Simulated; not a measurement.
# Co2Sb2S2, r2SCAN: a self-consistent calculation at fixed positions

Program: an electronic-structure code (development build), plane waves with its own PAW datasets. The cell is strained, with displaced atoms. It was generated, and needn't be a real material.

## Input

Lengths are in Å, energies in eV and positions fractional. Keys for the starting density, mixing and convergence are left out.

```yaml
crystal:
  lattice:
    - [4.75038, -0.025186, 0.007723]
    - [-0.030246, 5.70441, 0.002626]
    - [0.005718, 0.001619, 3.485346]
  atoms:
    - { symbol: Co, position: [0.263214, 0.009737, 0.976447] }
    - { symbol: Co, position: [0.727593, 0.50929, 0.431441] }
    - { symbol: Sb, position: [0.04068, 0.369328, 0.983544] }
    - { symbol: Sb, position: [0.969174, 0.864968, 0.577994] }
    - { symbol: S, position: [0.424579, 0.618443, 0.015341] }
    - { symbol: S, position: [0.528727, 0.126885, 0.515412] }
kpoints:
  mp_grid: { grid: [4, 3, 5], shift: [0.5, 0.0, 0.5] }
magnetization:
  spin_polarized: false
scf:
  occupations: { method: fermi_dirac }
  lower_state_search: "off"
hamiltonian:
  pseudopotentials: { kind: paw }
  xc: r2scan
basis:
  ecutwfc: 500
```

## Result

- Free energy: -25073.0460 eV per cell, -4178.8410 eV per atom (its zero depends on the PAW datasets)
- Energy extrapolated to zero smearing: -25073.0295 eV per cell
- Valence electrons: 76
- k-points at the start of the run: 30
- Spin: not polarised

Electrons near each atom are the smooth valence density's integral over a sphere (radii in Å: Co 1.39, Sb 1.40, S 1.32). The spheres may overlap, only waves up to 11 Å⁻¹ are summed, and the values aren't ionic charges.

| Atom | Electrons |
|---|---|
| Co 1 | 17.72 |
| Co 2 | 17.36 |
| Sb 3 | 13.53 |
| Sb 4 | 13.49 |
| S 5 | 5.67 |
| S 6 | 5.56 |

Long-wave Fourier components of the smooth valence density, as the integral over the cell of the density times exp(-iG·r), in electrons:

| h k l | d, Å | Re | Im |
|---|---|---|---|
| 0 1 0 | 5.704 | -0.42 | 0.00 |
| 1 0 0 | 4.750 | 11.6 | -1.98 |
| 1 -1 0 | 3.669 | 4.11 | -23.5 |
| 1 1 0 | 3.631 | -2.96 | -22.2 |
| 0 0 1 | 3.485 | 2.23 | 1.98 |
| 0 1 1 | 2.975 | 7.51 | -0.52 |
| 0 1 -1 | 2.973 | 10.8 | -19.8 |
| 0 2 0 | 2.852 | 23.0 | 9.13 |
| 1 0 1 | 2.814 | 7.89 | -22.9 |
| 1 0 -1 | 2.806 | -4.67 | -33.3 |
| 1 -1 1 | 2.530 | -10.2 | 13.6 |
| 1 -1 -1 | 2.525 | -7.73 | 11.0 |
| 1 1 1 | 2.518 | -15.2 | -12.3 |
| 1 1 -1 | 2.511 | -3.42 | -12.8 |

This state isn't known to be the ground state. Spin polarisation was switched off, and a magnetic state may lie much lower.
